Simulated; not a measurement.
# O6Au4H3TbEu, a composed functional: a self-consistent calculation at fixed positions

Program: an electronic-structure code (development build), plane waves with its own PAW datasets. The cell is a stack of two films. It was generated, and needn't be a real material.

## Input

Lengths are in Å, energies in eV and positions fractional. Keys for the starting density, mixing and convergence are left out.

```yaml
crystal:
  lattice:
    - [4.924397, 0.001222, -0.00047]
    - [0.66857, -3.908196, 0.001005]
    - [-0.001052, -0.003019, 11.036794]
  atoms:
    - { symbol: O, position: [0.648209, 0.93546, 0.480985] }
    - { symbol: O, position: [0.15181, 0.926589, 0.161782] }
    - { symbol: O, position: [0.178159, 0.003292, 0.587942] }
    - { symbol: O, position: [0.126918, 0.520023, 0.377364] }
    - { symbol: O, position: [0.680915, 0.995396, 0.049942] }
    - { symbol: O, position: [0.617449, 0.513789, 0.267115] }
    - { symbol: Au, position: [0.390384, 0.750484, 0.426675] }
    - { symbol: Au, position: [0.910356, 0.491333, 0.537959] }
    - { symbol: Au, position: [0.882159, 0.754338, 0.218965] }
    - { symbol: Au, position: [0.405963, 0.495081, 0.102745] }
    - { symbol: H, position: [0.168906, 0.720898, 0.742067] }
    - { symbol: H, position: [0.681191, 0.213413, 0.739198] }
    - { symbol: H, position: [0.178236, 0.218509, 0.912562] }
    - { symbol: Tb, position: [0.177598, 0.214846, 0.739253] }
    - { symbol: Eu, position: [0.671952, 0.708984, 0.905694] }
kpoints:
  mp_grid: { grid: [4, 5, 2], shift: [0.5, 0.5, 0.0] }
magnetization:
  spin_polarized: false
scf:
  occupations: { method: fermi_dirac }
  lower_state_search: "off"
hamiltonian:
  pseudopotentials: { kind: paw }
  xc:
    exchange: { pbe: { weight: 1.0, kappa: 1.246, mu: 0.1511 } }
    correlation: lda
basis:
  ecutwfc: 420
```

## Result

- Free energy: -74686.7659 eV per cell, -4979.1177 eV per atom (its zero depends on the PAW datasets)
- Energy extrapolated to zero smearing: -74686.0331 eV per cell
- Valence electrons: 151
- k-points at the start of the run: 20
- Spin: not polarised

Electrons near each atom are the smooth valence density's integral over a sphere (radii in Å: O 0.95, Au 1.40, H 0.66, Tb 1.40, Eu 1.40). The spheres may overlap, only waves up to 11 Å⁻¹ are summed, and the values aren't ionic charges.

| Atom | Electrons |
|---|---|
| O 1 | 5.88 |
| O 2 | 5.84 |
| O 3 | 5.71 |
| O 4 | 5.75 |
| O 5 | 5.67 |
| O 6 | 5.73 |
| Au 7 | 19.00 |
| Au 8 | 17.92 |
| Au 9 | 18.81 |
| Au 10 | 17.91 |
| H 11 | 0.72 |
| H 12 | 0.63 |
| H 13 | 0.66 |
| Tb 14 | 17.50 |
| Eu 15 | 15.02 |

Long-wave Fourier components of the smooth valence density, as its integral over the cell times exp(-iG·r), in electrons:

| h k l | d, Å | Re | Im |
|---|---|---|---|
| 0 0 1 | 11.037 | -10.1 | -17.5 |
| 0 0 2 | 5.518 | 6.38 | -10.2 |
| 1 0 0 | 4.854 | 0.51 | -2.95 |
| 1 0 -1 | 4.444 | -24.2 | 0.44 |
| 1 0 1 | 4.443 | -8.60 | 18.9 |
| 0 1 0 | 3.908 | -18.0 | 28.8 |
| 0 1 1 | 3.685 | 31.7 | 10.2 |
| 0 1 -1 | 3.683 | -27.1 | -11.7 |
| 0 0 3 | 3.679 | -25.5 | -8.83 |
| 1 0 -2 | 3.645 | -10.6 | 23.1 |
| 1 0 2 | 3.644 | -24.1 | -3.19 |
| 1 1 0 | 3.330 | -16.8 | -14.3 |
| 0 1 2 | 3.190 | -20.7 | 10.8 |
| 1 1 1 | 3.189 | 29.8 | -0.33 |

This state isn't known to be the ground state.
